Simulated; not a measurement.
# Cs4Cl4, r2SCAN: a self-consistent calculation at fixed positions

Program: an electronic-structure code (development build), plane waves with its own PAW datasets. The cell is strained, with displaced atoms. It was generated, and needn't be a real material.

## Input

Lengths are in Å, energies in eV and positions fractional. Keys for the starting density, mixing and convergence are left out.

```yaml
crystal:
  lattice:
    - [-3.789731, 3.492073, 6.883659]
    - [3.749335, -3.65445, 6.94465]
    - [3.740902, 3.544631, -0.050693]
  atoms:
    - { symbol: Cs, position: [0.007313, 0.002349, 0.019419] }
    - { symbol: Cs, position: [0.002375, 0.506475, 0.494499] }
    - { symbol: Cs, position: [0.5032, 0.003096, 0.50521] }
    - { symbol: Cs, position: [0.503474, 0.500706, 0.013677] }
    - { symbol: Cl, position: [0.244875, 0.254669, 0.013129] }
    - { symbol: Cl, position: [0.253129, 0.740673, 0.481224] }
    - { symbol: Cl, position: [0.748657, 0.243507, 0.50357] }
    - { symbol: Cl, position: [0.752755, 0.753135, 0.999065] }
kpoints:
  mp_grid: { grid: [3, 2, 4], shift: [0.5, 0.0, 0.0] }
magnetization:
  spin_polarized: false
scf:
  occupations: { method: gaussian, width: 0.0856 }
  lower_state_search: "off"
hamiltonian:
  pseudopotentials: { kind: paw }
  xc: r2scan
basis:
  ecutwfc: 500
```

## Result

- Free energy: -27095.5450 eV per cell, -3386.9431 eV per atom (its zero depends on the PAW datasets)
- Energy extrapolated to zero smearing: -27095.5450 eV per cell
- Valence electrons: 64
- k-points at the start of the run: 14
- Spin: not polarised

Electrons near each atom are the smooth valence density's integral over a sphere (radii in Å: Cs 1.40, Cl 1.28). The spheres may overlap, only waves up to 11 Å⁻¹ are summed, and the values aren't ionic charges.

| Atom | Electrons |
|---|---|
| Cs 1 | 6.68 |
| Cs 2 | 6.68 |
| Cs 3 | 6.68 |
| Cs 4 | 6.68 |
| Cl 5 | 6.21 |
| Cl 6 | 6.21 |
| Cl 7 | 6.21 |
| Cl 8 | 6.21 |

Long-wave Fourier components of the smooth valence density, as its integral over the cell times exp(-iG·r), in electrons:

| h k l | d, Å | Re | Im |
|---|---|---|---|
| 0 1 0 | 8.349 | -0.18 | 0.07 |
| 1 0 0 | 8.246 | 0.14 | -0.13 |
| 1 1 0 | 6.913 | -0.01 | 0.84 |
| 1 -1 0 | 5.186 | 0.01 | 0.58 |
| 0 0 1 | 5.145 | -0.04 | -2.23 |
| 1 0 -1 | 4.478 | 1.65 | 0.37 |
| 0 1 1 | 4.442 | 0.30 | 0.11 |
| 0 1 -1 | 4.321 | -0.26 | -0.31 |
| 1 0 1 | 4.261 | -0.83 | -0.68 |
| 1 2 0 | 4.232 | -0.22 | -0.40 |
| 2 1 0 | 4.191 | -0.68 | -0.23 |
| 0 2 0 | 4.174 | -0.77 | -1.29 |
| 1 1 -1 | 4.169 | -0.80 | -0.06 |
| 2 0 0 | 4.123 | -0.87 | -1.02 |

This state isn't known to be the ground state.
